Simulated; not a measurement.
# Rb4Mn2Y2O8, PBE +U: a self-consistent calculation at fixed positions

Program: an electronic-structure code (development build), plane waves with its own PAW datasets. The cell is a known structure type with other elements put in, then strained and with its atoms displaced. It was generated, and needn't be a real material.

## Input

Lengths are in Å, energies in eV and positions fractional. Keys for the starting density, mixing and convergence are left out.

```yaml
crystal:
  lattice:
    - [5.939715, 0.040298, -0.019106]
    - [0.040805, 6.06141, 0.08609]
    - [-0.335326, 0.112228, 7.816224]
  atoms:
    - { symbol: Rb, position: [0.288149, 0.244684, 0.507769] }
    - { symbol: Rb, position: [0.701309, 0.75523, 0.49339] }
    - { symbol: Rb, position: [0.843811, 0.243604, 0.817139] }
    - { symbol: Rb, position: [0.153282, 0.759536, 0.183197] }
    - { symbol: Mn, position: [0.787771, 0.251965, 0.260991] }
    - { symbol: Mn, position: [0.214784, 0.741686, 0.748027] }
    - { symbol: "Y", position: [0.354342, 0.25575, 0.0286] }
    - { symbol: "Y", position: [0.634545, 0.745111, 0.964662] }
    - { symbol: O, position: [0.79678, 0.249335, 0.471902] }
    - { symbol: O, position: [0.205463, 0.759532, 0.525663] }
    - { symbol: O, position: [0.055641, 0.257908, 0.188433] }
    - { symbol: O, position: [0.947009, 0.754945, 0.820575] }
    - { symbol: O, position: [0.637806, 0.020566, 0.180035] }
    - { symbol: O, position: [0.357631, 0.529202, 0.82159] }
    - { symbol: O, position: [0.361585, 0.992913, 0.818819] }
    - { symbol: O, position: [0.637898, 0.489748, 0.176454] }
kpoints:
  mp_grid: { grid: [3, 3, 3], shift: [0.5, 0.0, 0.0] }
magnetization:
  spin_polarized: false
scf:
  occupations: { method: fermi_dirac }
  lower_state_search: "off"
hamiltonian:
  pseudopotentials: { kind: paw }
  xc: pbe
  hubbard:
    projectors: all-electron-ortho-atomic
    sites: [{ species: Mn, l: d, u_eff: 3.42 }]
basis:
  ecutwfc: 420
```

## Result

- Free energy: -33106.7296 eV per cell, -2069.1706 eV per atom (its zero depends on the PAW datasets)
- Energy extrapolated to zero smearing: -33106.7256 eV per cell
- Valence electrons: 136
- k-points at the start of the run: 14
- Spin: not polarised

Electrons near each atom are the smooth valence density's integral over a sphere (radii in Å: Rb 1.40, Mn 1.40, Y 1.40, O 0.95). The spheres may overlap, only waves up to 11 Å⁻¹ are summed, and the values aren't ionic charges.

| Atom | Electrons |
|---|---|
| Rb 1 | 7.50 |
| Rb 2 | 7.49 |
| Rb 3 | 7.50 |
| Rb 4 | 7.50 |
| Mn 5 | 17.01 |
| Mn 6 | 17.16 |
| Y 7 | 9.00 |
| Y 8 | 9.03 |
| O 9 | 5.73 |
| O 10 | 5.66 |
| O 11 | 5.74 |
| O 12 | 5.74 |
| O 13 | 5.69 |
| O 14 | 5.86 |
| O 15 | 5.68 |
| O 16 | 5.72 |

Eigenvalues of the Hubbard occupation matrices (for one spin):

- Mn 5 3d: 0.25 0.27 0.32 0.94 0.96
- Mn 6 3d: 0.24 0.29 0.32 0.93 0.96

Long-wave Fourier components of the smooth valence density, as its integral over the cell times exp(-iG·r), in electrons:

| h k l | d, Å | Re | Im |
|---|---|---|---|
| 0 0 1 | 7.813 | 11.3 | 0.25 |
| 0 1 0 | 6.059 | 0.13 | 0.20 |
| 1 0 0 | 5.933 | -1.43 | -0.73 |
| 0 1 1 | 4.856 | -31.5 | 0.97 |
| 1 0 -1 | 4.834 | -35.5 | -0.17 |
| 0 1 -1 | 4.722 | 29.0 | 0.98 |
| 1 0 1 | 4.623 | 18.2 | -1.34 |
| 1 1 0 | 4.271 | 19.5 | -0.77 |
| 1 -1 0 | 4.208 | -19.0 | 1.21 |
| 0 0 2 | 3.906 | -17.2 | 2.16 |
| 1 -1 -1 | 3.790 | 2.34 | -0.16 |
| 1 1 -1 | 3.768 | 0.35 | 0.67 |
| 1 1 1 | 3.727 | -14.3 | 0.94 |
| 1 -1 1 | 3.626 | 13.4 | -0.21 |

This state isn't known to be the ground state.
